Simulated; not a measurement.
# Mg4P2O8, PBE: a self-consistent calculation at fixed positions

Program: an electronic-structure code (development build), plane waves with its own PAW datasets. The cell is a slab in vacuum. It was generated, and needn't be a real material.

## Input

Lengths are in Å, energies in eV and positions fractional. Keys for the starting density, mixing and convergence are left out.

```yaml
crystal:
  lattice:
    - [3.027885, 0.0, 0.0]
    - [-0.298253, 5.465149, 0.0]
    - [0.0, 0.0, 25.14308633]
  atoms:
    - { symbol: Mg, position: [0.466766, 0.055521, 0.39274388] }
    - { symbol: Mg, position: [0.501646, 0.896353, 0.53107554] }
    - { symbol: Mg, position: [0.45004, 0.606183, 0.3380651] }
    - { symbol: Mg, position: [0.537099, 0.390012, 0.58163371] }
    - { symbol: P, position: [0.990773, 0.960307, 0.6485159] }
    - { symbol: P, position: [0.947402, 0.49271, 0.45751852] }
    - { symbol: O, position: [0.425856, 0.207006, 0.6619349] }
    - { symbol: O, position: [0.508869, 0.744505, 0.63047796] }
    - { symbol: O, position: [0.520441, 0.724861, 0.44685498] }
    - { symbol: O, position: [0.479069, 0.225281, 0.48014141] }
    - { symbol: O, position: [0.994517, 0.350493, 0.38780065] }
    - { symbol: O, position: [0.884109, 0.59095, 0.53006799] }
    - { symbol: O, position: [0.996162, 0.861578, 0.34098576] }
    - { symbol: O, position: [0.969076, 0.074509, 0.57716774] }
kpoints:
  mp_grid: { grid: [6, 4, 1], shift: [0.5, 0.5, 0.0] }
magnetization:
  spin_polarized: false
scf:
  occupations: { method: gaussian, width: 0.1776 }
  lower_state_search: "off"
hamiltonian:
  pseudopotentials: { kind: paw }
  xc: pbe
efield:
  axis: 3
  dipole_correction: true
  amplitude: 0.267
basis:
  ecutwfc: 420
```

## Result

- Free energy: -13749.0829 eV per cell, -982.0773 eV per atom (its zero depends on the PAW datasets)
- Energy extrapolated to zero smearing: -13749.0430 eV per cell
- Valence electrons: 98
- k-points at the start of the run: 12
- Spin: not polarised

Electrons near each atom are the smooth valence density's integral over a sphere (radii in Å: Mg 1.40, P 1.39, O 0.95). The spheres may overlap, only waves up to 11 Å⁻¹ are summed, and the values aren't ionic charges.

| Atom | Electrons |
|---|---|
| Mg 1 | 9.05 |
| Mg 2 | 9.26 |
| Mg 3 | 9.10 |
| Mg 4 | 9.15 |
| P 5 | 4.95 |
| P 6 | 4.98 |
| O 7 | 5.53 |
| O 8 | 5.59 |
| O 9 | 5.63 |
| O 10 | 5.55 |
| O 11 | 5.64 |
| O 12 | 5.71 |
| O 13 | 5.63 |
| O 14 | 5.71 |

Long-wave Fourier components of the smooth valence density, as its integral over the cell times exp(-iG·r), in electrons:

| h k l | d, Å | Re | Im |
|---|---|---|---|
| 0 0 1 | 25.143 | -76.7 | -3.44 |
| 0 0 2 | 12.572 | 29.1 | 2.23 |
| 0 0 3 | 8.381 | 11.3 | 3.78 |
| 0 0 4 | 6.286 | -22.2 | -10.3 |
| 0 1 0 | 5.465 | 3.52 | 3.28 |
| 0 1 1 | 5.340 | 4.31 | 2.32 |
| 0 1 -1 | 5.340 | -9.05 | -5.33 |
| 0 0 5 | 5.029 | 8.48 | 12.6 |
| 0 1 2 | 5.012 | -5.70 | -4.93 |
| 0 1 -2 | 5.012 | 5.22 | 1.80 |
| 0 1 3 | 4.578 | -0.11 | 0.67 |
| 0 1 -3 | 4.578 | 5.22 | 2.39 |
| 0 0 6 | 4.191 | 7.72 | -9.36 |
| 0 1 4 | 4.124 | 5.49 | 7.25 |

This state isn't known to be the ground state.
